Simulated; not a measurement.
# Fe2P2N7, a composed functional: a self-consistent calculation at fixed positions

Program: an electronic-structure code (development build), plane waves with its own PAW datasets. The cell is a known structure type with other elements put in, at an estimated volume. It was generated, and needn't be a real material.

## Input

Lengths are in Å, energies in eV and positions fractional. Keys for the starting density, mixing and convergence are left out.

```yaml
crystal:
  lattice:
    - [3.23367937, 4.34815075, 0.0]
    - [3.61184707, -4.34815075, 0.0]
    - [1.10489824, 0.08284102, -4.49757123]
  atoms:
    - { symbol: Fe, position: [0.3197, 0.6995, 0.517] }
    - { symbol: Fe, position: [0.6803, 0.3005, 0.483] }
    - { symbol: P, position: [0.7878, 0.789, 0.9101] }
    - { symbol: P, position: [0.2122, 0.211, 0.0899] }
    - { symbol: "N", position: [0.0, 0.0, 0.0] }
    - { symbol: "N", position: [0.3795, 0.3701, 0.7852] }
    - { symbol: "N", position: [0.6205, 0.6299, 0.2148] }
    - { symbol: "N", position: [0.9379, 0.6405, 0.7259] }
    - { symbol: "N", position: [0.0621, 0.3595, 0.2741] }
    - { symbol: "N", position: [0.6272, 0.9218, 0.7218] }
    - { symbol: "N", position: [0.3728, 0.0782, 0.2782] }
kpoints:
  mp_grid: { grid: [4, 4, 4], shift: [0.5, 0.0, 0.0] }
magnetization:
  spin_polarized: false
scf:
  occupations: { method: fermi_dirac }
  lower_state_search: "off"
hamiltonian:
  pseudopotentials: { kind: paw }
  xc: { exchange: { rpbe: 0.31, slater: 0.69 }, correlation: vwn5 }
basis:
  ecutwfc: 420
```

## Result

- Free energy: -13027.7322 eV per cell, -1184.3393 eV per atom (its zero depends on the PAW datasets)
- Energy extrapolated to zero smearing: -13027.5465 eV per cell
- Valence electrons: 77
- k-points at the start of the run: 32
- Spin: not polarised

Electrons near each atom are the smooth valence density's integral over a sphere (radii in Å: Fe 1.40, P 1.39, N 1.02). The spheres may overlap, only waves up to 11 Å⁻¹ are summed, and the values aren't ionic charges.

| Atom | Electrons |
|---|---|
| Fe 1 | 15.32 |
| Fe 2 | 15.32 |
| P 3 | 8.55 |
| P 4 | 8.55 |
| N 5 | 5.23 |
| N 6 | 4.92 |
| N 7 | 4.92 |
| N 8 | 4.92 |
| N 9 | 4.92 |
| N 10 | 4.90 |
| N 11 | 4.90 |

Long-wave Fourier components of the smooth valence density, as its integral over the cell times exp(-iG·r), in electrons:

| h k l | d, Å | Re | Im |
|---|---|---|---|
| 0 1 0 | 5.400 | -6.54 | 0.00 |
| 1 0 0 | 5.163 | -10.2 | 0.00 |
| 0 0 1 | 4.498 | -18.3 | 0.00 |
| 1 -1 0 | 4.347 | -5.89 | 0.00 |
| 0 1 1 | 3.816 | 1.97 | 0.00 |
| 1 0 1 | 3.780 | 10.9 | 0.00 |
| 1 1 0 | 3.320 | 10.4 | 0.00 |
| 0 1 -1 | 3.182 | 17.9 | 0.00 |
| 1 -1 1 | 3.155 | 24.2 | 0.00 |
| 1 0 -1 | 3.102 | 15.1 | 0.00 |
| 1 -1 -1 | 3.097 | 26.4 | 0.00 |
| 1 1 1 | 3.041 | -31.8 | 0.00 |
| 1 -2 0 | 2.703 | 16.3 | 0.00 |
| 0 2 0 | 2.700 | -14.4 | 0.00 |

This state isn't known to be the ground state.
